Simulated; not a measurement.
# InSiTe3, r2SCAN: a self-consistent calculation at fixed positions

Program: an electronic-structure code (development build), plane waves with its own PAW datasets. The cell is strained, with displaced atoms. It was generated, and needn't be a real material.

## Input

Lengths are in Å, energies in eV and positions fractional. Keys for the starting density, mixing and convergence are left out.

```yaml
crystal:
  lattice:
    - [3.518171, 6.095845, -0.009683]
    - [-3.438684, 6.049953, -0.003483]
    - [-0.006252, -0.007665, 7.057257]
  atoms:
    - { symbol: In, position: [0.339145, 0.330001, 0.494897] }
    - { symbol: Si, position: [0.005624, 0.000887, 0.331046] }
    - { symbol: Te, position: [0.999887, 0.669567, 0.238683] }
    - { symbol: Te, position: [0.350899, 0.998618, 0.237522] }
    - { symbol: Te, position: [0.658001, 0.347838, 0.232009] }
kpoints:
  mp_grid: { grid: [3, 3, 3], shift: [0.0, 0.5, 0.5] }
magnetization:
  spin_polarized: false
scf:
  occupations: { method: fermi_dirac }
  lower_state_search: "off"
hamiltonian:
  pseudopotentials: { kind: paw }
  xc: r2scan
basis:
  ecutwfc: 500
```

## Result

- Free energy: -27234.0062 eV per cell, -5446.8012 eV per atom (its zero depends on the PAW datasets)
- Energy extrapolated to zero smearing: -27233.9342 eV per cell
- Valence electrons: 65
- k-points at the start of the run: 14
- Spin: not polarised

Electrons near each atom are the smooth valence density's integral over a sphere (radii in Å: In 1.40, Si 1.40, Te 1.40). The spheres may overlap, only waves up to 11 Å⁻¹ are summed, and the values aren't ionic charges.

| Atom | Electrons |
|---|---|
| In 1 | 11.33 |
| Si 2 | 3.26 |
| Te 3 | 14.11 |
| Te 4 | 14.07 |
| Te 5 | 14.07 |

Long-wave Fourier components of the smooth valence density, as the integral over the cell of the density times exp(-iG·r), in electrons:

| h k l | d, Å | Re | Im |
|---|---|---|---|
| 0 0 1 | 7.057 | -9.21 | -45.8 |
| 1 1 0 | 6.072 | -3.54 | 9.87 |
| 1 0 0 | 6.071 | -4.98 | -8.97 |
| 0 1 0 | 6.002 | -3.37 | -8.71 |
| 1 0 -1 | 4.608 | 3.79 | 8.91 |
| 1 1 -1 | 4.608 | 3.71 | -7.80 |
| 1 1 1 | 4.598 | 4.77 | -9.55 |
| 1 0 1 | 4.596 | 3.88 | 8.70 |
| 0 1 1 | 4.573 | 4.12 | 7.20 |
| 0 1 -1 | 4.571 | 2.95 | 9.32 |
| 0 0 2 | 3.529 | -23.8 | -3.59 |
| 2 1 0 | 3.519 | -3.90 | 28.0 |
| 1 2 0 | 3.479 | -8.18 | -26.0 |
| 1 -1 0 | 3.478 | -5.40 | -28.0 |

This state isn't known to be the ground state.
